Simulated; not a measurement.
# Fe4Na4O8, PBE +U: a self-consistent calculation at fixed positions

Program: an electronic-structure code (development build), plane waves with its own PAW datasets. The cell matches entry 1008927 of the Crystallography Open Database, at 1.027 times its volume per atom.

## Input

Lengths are in Å, energies in eV and positions fractional. Keys for the starting density, mixing and convergence are left out.

```yaml
crystal:
  lattice:
    - [5.72236762, 0.0, 0.0]
    - [0.0, 7.19936801, 0.0]
    - [0.0, 0.0, 5.42474801]
  atoms:
    - { symbol: Fe, position: [0.062, 0.13, 0.0], spin: 4.0 }
    - { symbol: Fe, position: [0.938, 0.87, 0.5], spin: -4.0 }
    - { symbol: Fe, position: [0.438, 0.63, 0.5], spin: 4.0 }
    - { symbol: Fe, position: [0.562, 0.37, 0.0], spin: -4.0 }
    - { symbol: Na, position: [0.416, 0.151, 0.489] }
    - { symbol: Na, position: [0.584, 0.849, 0.989] }
    - { symbol: Na, position: [0.084, 0.651, 0.989] }
    - { symbol: Na, position: [0.916, 0.349, 0.489] }
    - { symbol: O, position: [0.043, 0.084, 0.339] }
    - { symbol: O, position: [0.957, 0.916, 0.839] }
    - { symbol: O, position: [0.457, 0.584, 0.839] }
    - { symbol: O, position: [0.543, 0.416, 0.339] }
    - { symbol: O, position: [0.38, 0.153, 0.927] }
    - { symbol: O, position: [0.62, 0.847, 0.427] }
    - { symbol: O, position: [0.12, 0.653, 0.427] }
    - { symbol: O, position: [0.88, 0.347, 0.927] }
kpoints:
  mp_grid: { grid: [3, 3, 4], shift: [0.0, 0.0, 0.5] }
magnetization:
  spin_polarized: true
scf:
  occupations: { method: cold, width: 0.0894 }
hamiltonian:
  pseudopotentials: { kind: paw }
  xc: pbe
  hubbard:
    projectors: all-electron-ortho-atomic
    sites: [{ species: Fe, l: d, u_eff: 3.51 }]
basis:
  ecutwfc: 420
```

## Result

- Free energy: -28404.7020 eV per cell, -1775.2939 eV per atom (its zero depends on the PAW datasets)
- Energy extrapolated to zero smearing: -28404.7020 eV per cell
- Valence electrons: 148
- k-points at the start of the run: 12
- Spin: collinear
- Total spin moment of the cell: about 0.0 μB

Electrons near each atom are the smooth valence density's integral over a sphere (radii in Å: Fe 1.40, Na 1.40, O 0.95). The spheres may overlap, only waves up to 11 Å⁻¹ are summed, and the values aren't ionic charges. The spin moments are the program's own, from other spheres that don't overlap.

| Atom | Electrons | Spin moment, μB |
|---|---|---|
| Fe 1 | 16.21 | 3.57 |
| Fe 2 | 16.21 | -3.57 |
| Fe 3 | 16.21 | 3.57 |
| Fe 4 | 16.21 | -3.57 |
| Na 5 | 8.41 | 0.00 |
| Na 6 | 8.41 | 0.00 |
| Na 7 | 8.41 | 0.00 |
| Na 8 | 8.41 | 0.00 |
| O 9 | 5.73 | 0.00 |
| O 10 | 5.73 | 0.00 |
| O 11 | 5.73 | 0.00 |
| O 12 | 5.73 | 0.00 |
| O 13 | 5.68 | 0.01 |
| O 14 | 5.68 | -0.01 |
| O 15 | 5.68 | 0.01 |
| O 16 | 5.68 | -0.01 |

Long-wave Fourier components of the smooth valence density, as its integral over the cell times exp(-iG·r), in electrons:

| h k l | d, Å | Re | Im |
|---|---|---|---|
| 1 1 0 | 4.480 | 27.2 | 0.00 |
| 1 -1 0 | 4.480 | 27.2 | 0.00 |
| 0 1 1 | 4.332 | -3.10 | -23.8 |
| 0 1 -1 | 4.332 | 3.10 | -23.8 |
| 0 2 0 | 3.600 | -9.15 | 0.00 |
| 1 1 1 | 3.454 | -1.04 | -8.69 |
| 1 1 -1 | 3.454 | 1.04 | -8.69 |
| 1 -1 1 | 3.454 | -1.04 | -8.69 |
| 1 -1 -1 | 3.454 | 1.04 | -8.69 |
| 1 2 0 | 3.047 | -46.1 | 0.00 |
| 1 -2 0 | 3.047 | 46.1 | 0.00 |
| 2 0 0 | 2.861 | 60.1 | 0.00 |
| 0 0 2 | 2.712 | 70.3 | 32.3 |
| 2 1 0 | 2.659 | 6.03 | 0.00 |

This state isn't known to be the ground state.
